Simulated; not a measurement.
# O3LaV, r2SCANh: a self-consistent calculation at fixed positions

Program: an electronic-structure code (development build), plane waves with its own PAW datasets. The cell is strained, with displaced atoms. It was generated, and needn't be a real material.

## Input

Lengths are in Å, energies in eV and positions fractional. Keys for the starting density, mixing and convergence are left out.

```yaml
crystal:
  lattice:
    - [3.896595, 0.01131, 0.01394]
    - [0.01131, 3.910888, -0.004963]
    - [0.01394, -0.004963, 3.884198]
  atoms:
    - { symbol: O, position: [0.504328, 0.485343, 0.991504] }
    - { symbol: O, position: [0.006735, 0.515993, 0.508193] }
    - { symbol: O, position: [0.509771, 0.990931, 0.485235] }
    - { symbol: La, position: [0.998822, 0.006997, 0.994648] }
    - { symbol: V, position: [0.510655, 0.496018, 0.514168], spin: 2.0 }
kpoints:
  mp_grid: { grid: [5, 5, 5], shift: [0, 0, 0] }
magnetization:
  spin_polarized: true
scf:
  occupations: { method: fermi_dirac, width: 0.0193 }
hamiltonian:
  pseudopotentials: { kind: paw }
  xc: r2scanh
basis:
  ecutwfc: 500
```

## Result

- Free energy: -10894.5372 eV per cell, -2178.9074 eV per atom (its zero depends on the PAW datasets)
- Energy extrapolated to zero smearing: -10894.5371 eV per cell
- Valence electrons: 42
- k-points at the start of the run: 63
- Spin: collinear
- Total spin moment of the cell: about 2.0 μB

Electrons near each atom are the smooth valence density's integral over a sphere (radii in Å: O 0.95, La 1.40, V 1.40). The spheres may overlap, only waves up to 11 Å⁻¹ are summed, and the values aren't ionic charges. The spin moments are the program's own, from other spheres that don't overlap.

| Atom | Electrons | Spin moment, μB |
|---|---|---|
| O 1 | 5.82 | 0.02 |
| O 2 | 5.80 | 0.03 |
| O 3 | 5.80 | 0.03 |
| La 4 | 8.04 | 0.03 |
| V 5 | 13.40 | 1.39 |

Long-wave Fourier components of the smooth valence density, as the integral over the cell of the density times exp(-iG·r), in electrons:

| h k l | d, Å | Re | Im |
|---|---|---|---|
| 0 1 0 | 3.911 | -9.10 | -0.16 |
| 1 0 0 | 3.897 | -9.10 | 0.93 |
| 0 0 1 | 3.884 | -9.11 | 1.12 |
| 1 1 0 | 2.768 | 7.00 | 0.47 |
| 1 0 1 | 2.761 | 6.85 | -0.65 |
| 0 1 -1 | 2.759 | 6.79 | 0.41 |
| 0 1 1 | 2.752 | 6.93 | -2.48 |
| 1 -1 0 | 2.752 | 6.76 | -0.79 |
| 1 0 -1 | 2.741 | 6.75 | -0.27 |
| 1 1 1 | 2.258 | 6.22 | 0.91 |
| 1 -1 1 | 2.253 | 6.41 | 1.07 |
| 1 1 -1 | 2.251 | 6.26 | -1.09 |
| 1 -1 -1 | 2.238 | 6.08 | -0.92 |
| 0 2 0 | 1.955 | 15.6 | 0.47 |

This state isn't known to be the ground state. A hybrid can settle in a wrong state on a partly filled d or f shell, so these values are doubtful.
